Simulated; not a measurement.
# Zr2Si2O8, a composed functional: a self-consistent calculation at fixed positions

Program: an electronic-structure code (development build), plane waves with its own PAW datasets. The cell matches entry 1011263 of the Crystallography Open Database, at 0.960 times its volume per atom.

## Input

Lengths are in Å, energies in eV and positions fractional. Keys for the starting density, mixing and convergence are left out.

```yaml
crystal:
  lattice:
    - [-3.25583365, 3.25583365, 2.9006518]
    - [3.25583365, -3.25583365, 2.9006518]
    - [3.25583365, 3.25583365, -2.9006518]
  atoms:
    - { symbol: Zr, position: [0.0, 0.0, 0.0] }
    - { symbol: Zr, position: [0.75, 0.25, 0.5] }
    - { symbol: Si, position: [0.5, 0.5, 0.0] }
    - { symbol: Si, position: [0.25, 0.75, 0.5] }
    - { symbol: O, position: [0.54, 0.34, 0.2] }
    - { symbol: O, position: [0.09, 0.39, 0.3] }
    - { symbol: O, position: [0.14, 0.34, 0.8] }
    - { symbol: O, position: [0.09, 0.79, 0.7] }
    - { symbol: O, position: [0.21, 0.91, 0.3] }
    - { symbol: O, position: [0.66, 0.46, 0.8] }
    - { symbol: O, position: [0.61, 0.91, 0.7] }
    - { symbol: O, position: [0.66, 0.86, 0.2] }
kpoints:
  mp_grid: { grid: [4, 4, 4], shift: [0.5, 0.5, 0.5] }
magnetization:
  spin_polarized: false
scf:
  occupations: { method: methfessel_paxton, width: 0.1938 }
  lower_state_search: "off"
hamiltonian:
  pseudopotentials: { kind: paw }
  xc: { exchange: r2scan, correlation: pbe }
basis:
  ecutwfc: 500
```

## Result

- Free energy: -14235.8543 eV per cell, -1186.3212 eV per atom (its zero depends on the PAW datasets)
- Energy extrapolated to zero smearing: -14235.8543 eV per cell
- Valence electrons: 80
- k-points at the start of the run: 11
- Spin: not polarised

Electrons near each atom are the smooth valence density's integral over a sphere (radii in Å: Zr 1.40, Si 1.40, O 0.95). The spheres may overlap, only waves up to 11 Å⁻¹ are summed, and the values aren't ionic charges.

| Atom | Electrons |
|---|---|
| Zr 1 | 10.39 |
| Zr 2 | 10.39 |
| Si 3 | 7.85 |
| Si 4 | 7.85 |
| O 5 | 5.98 |
| O 6 | 5.98 |
| O 7 | 5.98 |
| O 8 | 5.98 |
| O 9 | 5.98 |
| O 10 | 5.98 |
| O 11 | 5.98 |
| O 12 | 5.98 |

Long-wave Fourier components of the smooth valence density, as its integral over the cell times exp(-iG·r), in electrons:

| h k l | d, Å | Re | Im |
|---|---|---|---|
| 0 1 0 | 4.332 | 4.82 | -4.82 |
| 0 1 -1 | 4.332 | 4.82 | 4.82 |
| 1 0 0 | 4.332 | 4.82 | 4.82 |
| 1 0 -1 | 4.332 | 4.82 | -4.82 |
| 1 -1 1 | 3.256 | 18.3 | 0.00 |
| 1 -1 -1 | 3.256 | 18.3 | 0.00 |
| 0 1 1 | 2.603 | -1.27 | -1.27 |
| 0 1 -2 | 2.603 | -1.27 | 1.27 |
| 1 0 1 | 2.603 | -1.27 | 1.27 |
| 1 0 -2 | 2.603 | -1.27 | -1.27 |
| 1 -2 0 | 2.603 | -1.27 | 1.27 |
| 1 -2 1 | 2.603 | -1.27 | -1.27 |
| 2 -1 0 | 2.603 | -1.27 | 1.27 |
| 2 -1 -1 | 2.603 | -1.27 | -1.27 |

This state isn't known to be the ground state.
